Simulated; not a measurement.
# F10CdAgSi2, PBE: a self-consistent calculation at fixed positions

Program: an electronic-structure code (development build), plane waves with its own PAW datasets. The cell is a crystal's, with a point defect. It was generated, and needn't be a real material.

## Input

Lengths are in Å, energies in eV and positions fractional. Keys for the starting density, mixing and convergence are left out.

```yaml
crystal:
  lattice:
    - [6.754511, 0.012372, 0.047127]
    - [0.012372, 6.788971, 0.055391]
    - [0.028219, 0.033168, 4.074238]
  atoms:
    - { symbol: F, position: [0.311797, 0.602739, 0.220376] }
    - { symbol: F, position: [0.903531, 0.316529, 0.207562] }
    - { symbol: F, position: [0.187991, 0.917752, 0.207193] }
    - { symbol: F, position: [0.583863, 0.194829, 0.222701] }
    - { symbol: F, position: [0.687131, 0.39009, 0.807724] }
    - { symbol: F, position: [0.099106, 0.679312, 0.792414] }
    - { symbol: F, position: [0.81832, 0.088643, 0.786728] }
    - { symbol: F, position: [0.407521, 0.81519, 0.777492] }
    - { symbol: F, position: [0.260508, 0.249724, 0.690713] }
    - { symbol: F, position: [0.752251, 0.764693, 0.316409] }
    - { symbol: Cd, position: [0.256998, 0.242227, 0.179768] }
    - { symbol: Ag, position: [0.762396, 0.744999, 0.791836] }
    - { symbol: Si, position: [0.24101, 0.749197, 0.010659] }
    - { symbol: Si, position: [0.742857, 0.248147, 0.011541] }
kpoints:
  mp_grid: { grid: [3, 3, 5], shift: [0.0, 0.5, 0.5] }
magnetization:
  spin_polarized: false
scf:
  occupations: { method: fermi_dirac }
  lower_state_search: "off"
hamiltonian:
  pseudopotentials: { kind: paw }
  xc: pbe
basis:
  ecutwfc: 420
```

## Result

- Free energy: -25197.6789 eV per cell, -1799.8342 eV per atom (its zero depends on the PAW datasets)
- Energy extrapolated to zero smearing: -25197.6632 eV per cell
- Valence electrons: 117
- k-points at the start of the run: 23
- Spin: not polarised

Electrons near each atom are the smooth valence density's integral over a sphere (radii in Å: F 0.96, Cd 1.40, Ag 1.40, Si 1.40). The spheres may overlap, only waves up to 11 Å⁻¹ are summed, and the values aren't ionic charges.

| Atom | Electrons |
|---|---|
| F 1 | 6.97 |
| F 2 | 6.93 |
| F 3 | 6.93 |
| F 4 | 6.96 |
| F 5 | 7.03 |
| F 6 | 6.96 |
| F 7 | 6.88 |
| F 8 | 6.87 |
| F 9 | 6.74 |
| F 10 | 6.74 |
| Cd 11 | 18.97 |
| Ag 12 | 18.25 |
| Si 13 | 12.43 |
| Si 14 | 13.16 |

Long-wave Fourier components of the smooth valence density, as its integral over the cell times exp(-iG·r), in electrons:

| h k l | d, Å | Re | Im |
|---|---|---|---|
| 0 1 0 | 6.788 | 1.34 | -1.52 |
| 1 0 0 | 6.754 | 0.00 | -1.34 |
| 1 1 0 | 4.796 | -15.5 | 1.82 |
| 1 -1 0 | 4.779 | 15.0 | -3.60 |
| 0 0 1 | 4.074 | 20.9 | -0.01 |
| 0 1 1 | 3.518 | -24.7 | -4.58 |
| 1 0 1 | 3.510 | -23.2 | -0.68 |
| 0 1 -1 | 3.468 | 23.4 | -2.50 |
| 1 0 -1 | 3.467 | 24.8 | -3.83 |
| 0 2 0 | 3.394 | -50.0 | -0.98 |
| 2 0 0 | 3.377 | -49.1 | 4.61 |
| 1 1 1 | 3.138 | 1.58 | -0.96 |
| 1 -1 -1 | 3.103 | -1.79 | -1.83 |
| 1 -1 1 | 3.098 | -2.92 | -2.51 |

This state isn't known to be the ground state.
